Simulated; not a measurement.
# Mn2As2Zn, PBE: a self-consistent calculation at fixed positions

Program: an electronic-structure code (development build), plane waves with its own PAW datasets. The cell is strained, with displaced atoms. It was generated, and needn't be a real material.

## Input

Lengths are in Å, energies in eV and positions fractional. Keys for the starting density, mixing and convergence are left out.

```yaml
crystal:
  lattice:
    - [4.110916, 0.000882, -0.00109]
    - [-2.054694, 3.562843, -0.001535]
    - [-0.001748, -0.003852, 6.592204]
  atoms:
    - { symbol: Mn, position: [0.345089, 0.668274, 0.373263] }
    - { symbol: Mn, position: [0.64444, 0.318558, 0.629788] }
    - { symbol: As, position: [0.312591, 0.672151, 0.789586] }
    - { symbol: As, position: [0.670315, 0.333898, 0.228154] }
    - { symbol: Zn, position: [0.998608, 0.012276, 0.993869] }
kpoints:
  mp_grid: { grid: [5, 5, 3], shift: [0.0, 0.0, 0.0] }
magnetization:
  spin_polarized: false
scf:
  occupations: { method: fermi_dirac }
  lower_state_search: "off"
hamiltonian:
  pseudopotentials: { kind: paw }
  xc: pbe
basis:
  ecutwfc: 420
```

## Result

- Free energy: -20826.2521 eV per cell, -4165.2504 eV per atom (its zero depends on the PAW datasets)
- Energy extrapolated to zero smearing: -20826.0872 eV per cell
- Valence electrons: 72
- k-points at the start of the run: 38
- Spin: not polarised

Electrons near each atom are the smooth valence density's integral over a sphere (radii in Å: Mn 1.40, As 1.40, Zn 1.40). The spheres may overlap, only waves up to 11 Å⁻¹ are summed, and the values aren't ionic charges.

| Atom | Electrons |
|---|---|
| Mn 1 | 14.21 |
| Mn 2 | 14.21 |
| As 3 | 14.06 |
| As 4 | 14.05 |
| Zn 5 | 11.01 |

Long-wave Fourier components of the smooth valence density, as its integral over the cell times exp(-iG·r), in electrons:

| h k l | d, Å | Re | Im |
|---|---|---|---|
| 0 0 1 | 6.592 | -2.93 | 0.31 |
| 0 1 0 | 3.563 | -12.0 | -0.93 |
| 1 0 0 | 3.562 | -13.9 | -0.88 |
| 1 -1 0 | 3.560 | -14.0 | -0.06 |
| 0 0 2 | 3.296 | -11.6 | 2.89 |
| 0 1 -1 | 3.136 | 17.3 | -0.77 |
| 1 0 -1 | 3.135 | 9.78 | -1.56 |
| 0 1 1 | 3.133 | 9.35 | 1.79 |
| 1 -1 1 | 3.133 | 10.0 | 0.38 |
| 1 -1 -1 | 3.132 | 15.7 | 2.23 |
| 1 0 1 | 3.132 | 21.4 | 0.28 |
| 0 1 -2 | 2.421 | 36.6 | 1.07 |
| 1 0 -2 | 2.420 | -5.55 | -1.06 |
| 1 -1 2 | 2.419 | -4.35 | 1.48 |

This state isn't known to be the ground state.
